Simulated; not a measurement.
# Fe2As2, PBEsol +U: a self-consistent calculation at fixed positions

Program: an electronic-structure code (development build), plane waves with its own PAW datasets. The cell is a known structure type with other elements put in, at an estimated volume. It was generated, and needn't be a real material.

## Input

Lengths are in Å, energies in eV and positions fractional. Keys for the starting density, mixing and convergence are left out.

```yaml
crystal:
  lattice:
    - [5.24377406, 2.62188703, 2.62188703]
    - [2.62188703, 5.24377406, 2.62188703]
    - [2.62188703, 2.62188703, 5.24377406]
  atoms:
    - { symbol: Fe, position: [0.0, 0.0, 0.0], spin: 5.0 }
    - { symbol: Fe, position: [0.5, 0.5, 0.5], spin: 5.0 }
    - { symbol: As, position: [0.25, 0.25, 0.25] }
    - { symbol: As, position: [0.75, 0.75, 0.75] }
kpoints:
  mp_grid: { grid: [6, 6, 6], shift: [0.5, 0.5, 0.5] }
magnetization:
  spin_polarized: true
scf:
  occupations: { method: fermi_dirac }
hamiltonian:
  pseudopotentials: { kind: paw }
  xc: pbesol
  hubbard:
    projectors: all-electron-ortho-atomic
    sites: [{ species: Fe, l: d, u_eff: 5.65 }]
basis:
  ecutwfc: 420
```

## Result

- Free energy: -18517.6567 eV per cell, -4629.4142 eV per atom (its zero depends on the PAW datasets)
- Energy extrapolated to zero smearing: -18517.6361 eV per cell
- Valence electrons: 62
- k-points at the start of the run: 108 (the crystal's symmetry wasn't imposed)
- Spin: collinear
- Total spin moment of the cell: about 6.3 μB

Electrons near each atom are the smooth valence density's integral over a sphere (radii in Å: Fe 1.40, As 1.40). The spheres may overlap, only waves up to 11 Å⁻¹ are summed, and the values aren't ionic charges. The spin moments are the program's own, from other spheres that don't overlap.

| Atom | Electrons | Spin moment, μB |
|---|---|---|
| Fe 1 | 15.25 | 3.37 |
| Fe 2 | 15.25 | 3.37 |
| As 3 | 14.15 | -0.23 |
| As 4 | 14.15 | -0.23 |

Long-wave Fourier components of the smooth valence density, as its integral over the cell times exp(-iG·r), in electrons:

| h k l | d, Å | Re | Im |
|---|---|---|---|
| 0 0 1 | 3.162 | -0.06 | 0.00 |
| 0 1 0 | 3.162 | 0.06 | 0.00 |
| 0 1 1 | 3.027 | 2.51 | 0.00 |
| 1 1 0 | 3.027 | 2.51 | 0.00 |
| 1 0 1 | 3.027 | 2.51 | 0.00 |
| 2 2 2 | 3.027 | 2.52 | 0.00 |
| 1 2 1 | 2.622 | 39.1 | 0.00 |
| 1 1 2 | 2.622 | 39.1 | 0.00 |
| 2 1 1 | 2.622 | 38.9 | 0.00 |
| 2 2 1 | 2.406 | 0.02 | 0.00 |
| 2 1 2 | 2.406 | -0.02 | 0.00 |
| 2 3 2 | 2.018 | 0.21 | 0.00 |
| 2 2 3 | 2.018 | -0.21 | 0.00 |
| 1 0 -1 | 1.854 | 28.7 | 0.00 |

This state isn't known to be the ground state.
